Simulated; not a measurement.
# NiAg2O2, a composed functional: a self-consistent calculation at fixed positions

Program: an electronic-structure code (development build), plane waves with its own PAW datasets. The cell matches entry 1509683 of the Crystallography Open Database, at 1.043 times its volume per atom.

## Input

Lengths are in Å, energies in eV and positions fractional. Keys for the starting density, mixing and convergence are left out.

```yaml
crystal:
  lattice:
    - [2.96061, 0.0, 0.0]
    - [-1.480305, 2.563966, 0.0]
    - [-1.480305, 0.854655, 8.123682]
  atoms:
    - { symbol: Ni, position: [0.0, 0.0, 0.0], spin: 2.0 }
    - { symbol: Ag, position: [0.21395, 0.78605, 0.64185], spin: 0.0 }
    - { symbol: Ag, position: [0.78605, 0.21395, 0.35815], spin: 0.0 }
    - { symbol: O, position: [0.37589, 0.62411, 0.12767], spin: 0.0 }
    - { symbol: O, position: [0.62411, 0.37589, 0.87233], spin: 0.0 }
kpoints:
  mp_grid: { grid: [7, 7, 3], shift: [0, 0, 0] }
magnetization:
  spin_polarized: true
scf:
  occupations: { method: fermi_dirac }
hamiltonian:
  pseudopotentials: { kind: paw }
  xc:
    exchange: pbe
    correlation: pbe
    exx: { coeff: 0.416, omega: 0.169 }
basis:
  ecutwfc: 420
```

## Result

- Free energy: -22160.7769 eV per cell, -4432.1554 eV per atom (its zero depends on the PAW datasets)
- Energy extrapolated to zero smearing: -22160.7670 eV per cell
- Valence electrons: 68
- k-points at the start of the run: 44
- Spin: collinear
- Total spin moment of the cell: about 1.2 μB

Electrons near each atom are the smooth valence density's integral over a sphere (radii in Å: Ni 1.38, Ag 1.40, O 0.95). The spheres may overlap, only waves up to 11 Å⁻¹ are summed, and the values aren't ionic charges. The spin moments are the program's own, from other spheres that don't overlap.

| Atom | Electrons | Spin moment, μB |
|---|---|---|
| Ni 1 | 18.02 | 1.43 |
| Ag 2 | 18.00 | 0.00 |
| Ag 3 | 18.00 | 0.00 |
| O 4 | 5.67 | -0.17 |
| O 5 | 5.67 | -0.17 |

Long-wave Fourier components of the smooth valence density, as its integral over the cell times exp(-iG·r), in electrons:

| h k l | d, Å | Re | Im |
|---|---|---|---|
| 0 0 1 | 8.124 | 2.80 | 0.00 |
| 0 0 2 | 4.062 | 8.52 | 0.00 |
| 0 0 3 | 2.708 | 27.3 | 0.00 |
| 1 0 0 | 2.550 | 11.7 | 0.00 |
| 1 -1 -1 | 2.550 | 11.7 | 0.00 |
| 0 1 0 | 2.550 | 11.7 | 0.00 |
| 1 0 -1 | 2.509 | -7.34 | 0.00 |
| 1 -1 0 | 2.509 | -7.34 | 0.00 |
| 0 1 1 | 2.509 | -7.34 | 0.00 |
| 1 0 1 | 2.363 | 17.1 | 0.00 |
| 1 -1 -2 | 2.363 | 17.1 | 0.00 |
| 0 1 -1 | 2.363 | 17.1 | 0.00 |
| 0 1 2 | 2.269 | 34.5 | 0.00 |
| 1 0 -2 | 2.269 | 34.5 | 0.00 |

This state isn't known to be the ground state.
